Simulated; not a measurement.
# Rb2Br6W, r2SCAN: a self-consistent calculation at fixed positions

Program: an electronic-structure code (development build), plane waves with its own PAW datasets. The cell is disordered. It was generated, and needn't be a real material.

## Input

Lengths are in Å, energies in eV and positions fractional. Keys for the starting density, mixing and convergence are left out.

```yaml
crystal:
  lattice:
    - [7.462847, -0.334965, -0.356216]
    - [0.001396, 6.889287, -0.539286]
    - [-0.346648, -0.439162, 6.268327]
  atoms:
    - { symbol: Rb, position: [0.229542, 0.540856, 0.962104] }
    - { symbol: Rb, position: [0.023569, 0.865978, 0.492689] }
    - { symbol: Br, position: [0.42186, 0.175827, 0.609482] }
    - { symbol: Br, position: [0.443736, 0.562876, 0.491208] }
    - { symbol: Br, position: [0.263773, 0.074106, 0.118106] }
    - { symbol: Br, position: [0.750345, 0.652824, 0.899985] }
    - { symbol: Br, position: [0.566244, 0.888404, 0.297354] }
    - { symbol: Br, position: [0.729151, 0.063447, 0.867789] }
    - { symbol: W, position: [0.80866, 0.353888, 0.484036] }
kpoints:
  mp_grid: { grid: [3, 3, 3], shift: [0.5, 0.5, 0.5] }
magnetization:
  spin_polarized: false
scf:
  occupations: { method: fermi_dirac }
  lower_state_search: "off"
hamiltonian:
  pseudopotentials: { kind: paw }
  xc: r2scan
basis:
  ecutwfc: 500
```

## Result

- Free energy: -33706.6965 eV per cell, -3745.1885 eV per atom (its zero depends on the PAW datasets)
- Energy extrapolated to zero smearing: -33706.5006 eV per cell
- Valence electrons: 74
- k-points at the start of the run: 14
- Spin: not polarised

Electrons near each atom are the smooth valence density's integral over a sphere (radii in Å: Rb 1.40, Br 1.40, W 1.40). The spheres may overlap, only waves up to 11 Å⁻¹ are summed, and the values aren't ionic charges.

| Atom | Electrons |
|---|---|
| Rb 1 | 7.45 |
| Rb 2 | 7.45 |
| Br 3 | 5.96 |
| Br 4 | 5.97 |
| Br 5 | 6.02 |
| Br 6 | 5.96 |
| Br 7 | 5.96 |
| Br 8 | 5.92 |
| W 9 | 11.70 |

Long-wave Fourier components of the smooth valence density, as its integral over the cell times exp(-iG·r), in electrons:

| h k l | d, Å | Re | Im |
|---|---|---|---|
| 1 0 0 | 7.430 | -5.08 | 6.29 |
| 0 1 0 | 6.824 | -0.34 | -1.48 |
| 0 0 1 | 6.189 | -10.6 | 1.81 |
| 1 -1 0 | 5.173 | -3.80 | -2.88 |
| 1 0 -1 | 5.026 | 4.04 | -9.68 |
| 0 1 -1 | 4.977 | -0.52 | 10.5 |
| 1 1 0 | 4.891 | 1.71 | 0.28 |
| 1 0 1 | 4.524 | -4.73 | -6.87 |
| 0 1 1 | 4.272 | 4.13 | 1.52 |
| 1 1 -1 | 4.223 | -3.84 | 5.22 |
| 1 -1 1 | 4.052 | 4.58 | 10.3 |
| 1 -1 -1 | 3.891 | 2.87 | 7.65 |
| 2 0 0 | 3.715 | -10.5 | 5.76 |
| 1 1 1 | 3.541 | -18.6 | 6.92 |

This state isn't known to be the ground state.
